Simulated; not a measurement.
# H16Ag4Na8I, r2SCAN: a self-consistent calculation at fixed positions

Program: an electronic-structure code (development build), plane waves with its own PAW datasets. The cell is a crystal's, with a point defect. It was generated, and needn't be a real material.

## Input

Lengths are in Å, energies in eV and positions fractional. Keys for the starting density, mixing and convergence are left out.

```yaml
crystal:
  lattice:
    - [-5.490077, 0.107795, 6.848506]
    - [5.495104, 0.034963, 6.852402]
    - [-0.036416, 5.407723, 0.055319]
  atoms:
    - { symbol: H, position: [0.395863, 0.095497, 0.696318] }
    - { symbol: H, position: [0.389769, 0.60896, 0.192922] }
    - { symbol: H, position: [0.898661, 0.089624, 0.236133] }
    - { symbol: H, position: [0.892123, 0.603923, 0.703179] }
    - { symbol: H, position: [0.104841, 0.403751, 0.718656] }
    - { symbol: H, position: [0.096823, 0.900458, 0.207203] }
    - { symbol: H, position: [0.612629, 0.386958, 0.220899] }
    - { symbol: H, position: [0.603427, 0.881885, 0.716285] }
    - { symbol: H, position: [0.114304, 0.383969, 0.305856] }
    - { symbol: H, position: [0.106284, 0.898744, 0.783425] }
    - { symbol: H, position: [0.621378, 0.388811, 0.759716] }
    - { symbol: H, position: [0.598624, 0.885562, 0.296272] }
    - { symbol: H, position: [0.400418, 0.103742, 0.311394] }
    - { symbol: H, position: [0.395501, 0.597638, 0.769308] }
    - { symbol: H, position: [0.889187, 0.106285, 0.768406] }
    - { symbol: H, position: [0.890937, 0.623935, 0.27809] }
    - { symbol: Ag, position: [0.98378, 0.008041, 0.028419] }
    - { symbol: Ag, position: [0.996807, 0.501331, 0.484821] }
    - { symbol: Ag, position: [0.497337, 0.001581, 0.480274] }
    - { symbol: Ag, position: [0.505508, 0.497289, 0.990688] }
    - { symbol: Na, position: [0.122135, 0.133982, 0.499566] }
    - { symbol: Na, position: [0.124202, 0.627247, 0.001256] }
    - { symbol: Na, position: [0.626898, 0.112574, 0.990089] }
    - { symbol: Na, position: [0.610206, 0.626431, 0.521582] }
    - { symbol: Na, position: [0.370155, 0.373358, 0.520402] }
    - { symbol: Na, position: [0.375602, 0.883931, 0.025265] }
    - { symbol: Na, position: [0.865311, 0.377776, 0.001583] }
    - { symbol: Na, position: [0.881438, 0.879071, 0.517022] }
    - { symbol: I, position: [0.301921, 0.263057, 0.932865] }
kpoints:
  mp_grid: { grid: [2, 2, 4], shift: [0.0, 0.0, 0.0] }
magnetization:
  spin_polarized: false
scf:
  occupations: { method: fermi_dirac }
  lower_state_search: "off"
hamiltonian:
  pseudopotentials: { kind: paw }
  xc: r2scan
total_charge: 1
basis:
  ecutwfc: 500
```

## Result

- Free energy: -50110.0527 eV per cell, -1727.9329 eV per atom (its zero depends on the PAW datasets)
- Energy extrapolated to zero smearing: -50109.9808 eV per cell
- Valence electrons: 180
- k-points at the start of the run: 12
- Spin: not polarised

Electrons near each atom are the smooth valence density's integral over a sphere (radii in Å: H 0.66, Ag 1.40, Na 1.40, I 1.40). The spheres may overlap, only waves up to 11 Å⁻¹ are summed, and the values aren't ionic charges.

| Atom | Electrons |
|---|---|
| H 1 | 0.73 |
| H 2 | 0.66 |
| H 3 | 0.80 |
| H 4 | 0.67 |
| H 5 | 0.64 |
| H 6 | 0.70 |
| H 7 | 0.64 |
| H 8 | 0.63 |
| H 9 | 0.69 |
| H 10 | 0.62 |
| H 11 | 0.64 |
| H 12 | 0.73 |
| H 13 | 0.81 |
| H 14 | 0.66 |
| H 15 | 0.63 |
| H 16 | 0.65 |
| Ag 17 | 18.62 |
| Ag 18 | 18.55 |
| Ag 19 | 18.80 |
| Ag 20 | 18.46 |
| Na 21 | 8.21 |
| Na 22 | 8.19 |
| Na 23 | 8.25 |
| Na 24 | 8.21 |
| Na 25 | 8.38 |
| Na 26 | 8.20 |
| Na 27 | 8.19 |
| Na 28 | 8.21 |
| I 29 | 15.27 |

Long-wave Fourier components of the smooth valence density, as its integral over the cell times exp(-iG·r), in electrons:

| h k l | d, Å | Re | Im |
|---|---|---|---|
| 0 1 0 | 8.573 | -0.53 | -16.9 |
| 1 0 0 | 8.566 | -5.48 | -12.7 |
| 1 1 0 | 6.849 | -13.8 | 6.27 |
| 1 -1 0 | 5.492 | 13.7 | -1.73 |
| 0 0 1 | 5.407 | 12.1 | 2.32 |
| 1 0 1 | 4.621 | -0.66 | -13.7 |
| 0 1 1 | 4.578 | 5.12 | -18.2 |
| 0 1 -1 | 4.568 | -6.60 | -5.92 |
| 1 0 -1 | 4.524 | -8.04 | -2.69 |
| 1 1 1 | 4.287 | 47.7 | 2.60 |
| 0 2 0 | 4.287 | 52.8 | 0.79 |
| 2 0 0 | 4.283 | 54.5 | 11.0 |
| 1 2 0 | 4.218 | 4.35 | 12.7 |
| 2 1 0 | 4.215 | 9.70 | 15.3 |

This state isn't known to be the ground state.
